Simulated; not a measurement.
# NBrH4, PBE: a self-consistent calculation at fixed positions

Program: an electronic-structure code (development build), plane waves with its own PAW datasets. The cell is strained, with displaced atoms. It was generated, and needn't be a real material.

## Input

Lengths are in Å, energies in eV and positions fractional. Keys for the starting density, mixing and convergence are left out.

```yaml
crystal:
  lattice:
    - [3.813224, -0.049858, 0.070199]
    - [-0.049858, 3.909601, -0.197512]
    - [0.070199, -0.197512, 3.898389]
  atoms:
    - { symbol: "N", position: [0.999813, 0.998956, 0.997693] }
    - { symbol: Br, position: [0.503731, 0.502288, 0.499989] }
    - { symbol: H, position: [0.150336, 0.147007, 0.147055] }
    - { symbol: H, position: [0.143165, 0.84685, 0.850367] }
    - { symbol: H, position: [0.853568, 0.847235, 0.145549] }
    - { symbol: H, position: [0.848846, 0.145544, 0.852534] }
kpoints:
  mp_grid: { grid: [5, 5, 5], shift: [0.5, 0.0, 0.0] }
magnetization:
  spin_polarized: false
scf:
  occupations: { method: fermi_dirac }
  lower_state_search: "off"
hamiltonian:
  pseudopotentials: { kind: paw }
  xc: pbe
basis:
  ecutwfc: 420
```

## Result

- Free energy: -3233.3913 eV per cell, -538.8985 eV per atom (its zero depends on the PAW datasets)
- Energy extrapolated to zero smearing: -3233.3913 eV per cell
- Valence electrons: 16
- k-points at the start of the run: 63
- Spin: not polarised

Electrons near each atom are the smooth valence density's integral over a sphere (radii in Å: N 1.02, Br 1.40, H 0.66). The spheres may overlap, only waves up to 11 Å⁻¹ are summed, and the values aren't ionic charges.

| Atom | Electrons |
|---|---|
| N 1 | 5.79 |
| Br 2 | 6.15 |
| H 3 | 1.04 |
| H 4 | 1.09 |
| H 5 | 0.96 |
| H 6 | 0.89 |

Long-wave Fourier components of the smooth valence density, as the integral over the cell of the density times exp(-iG·r), in electrons:

| h k l | d, Å | Re | Im |
|---|---|---|---|
| 0 1 0 | 3.894 | 1.30 | 0.13 |
| 0 0 1 | 3.882 | 1.33 | 0.06 |
| 1 0 0 | 3.811 | 1.37 | 0.10 |
| 0 1 -1 | 2.898 | 6.90 | -0.05 |
| 1 0 1 | 2.767 | 6.46 | 0.00 |
| 1 -1 0 | 2.755 | 6.42 | -0.08 |
| 1 1 0 | 2.692 | 6.18 | -0.02 |
| 1 0 -1 | 2.674 | 6.15 | -0.10 |
| 0 1 1 | 2.621 | 5.92 | 0.06 |
| 1 -1 1 | 2.356 | 1.65 | -0.87 |
| 1 1 -1 | 2.260 | 1.74 | -0.80 |
| 1 1 1 | 2.167 | 1.72 | 0.93 |
| 1 -1 -1 | 2.152 | 1.78 | 0.73 |
| 0 2 0 | 1.947 | 2.38 | 0.02 |

This state isn't known to be the ground state.
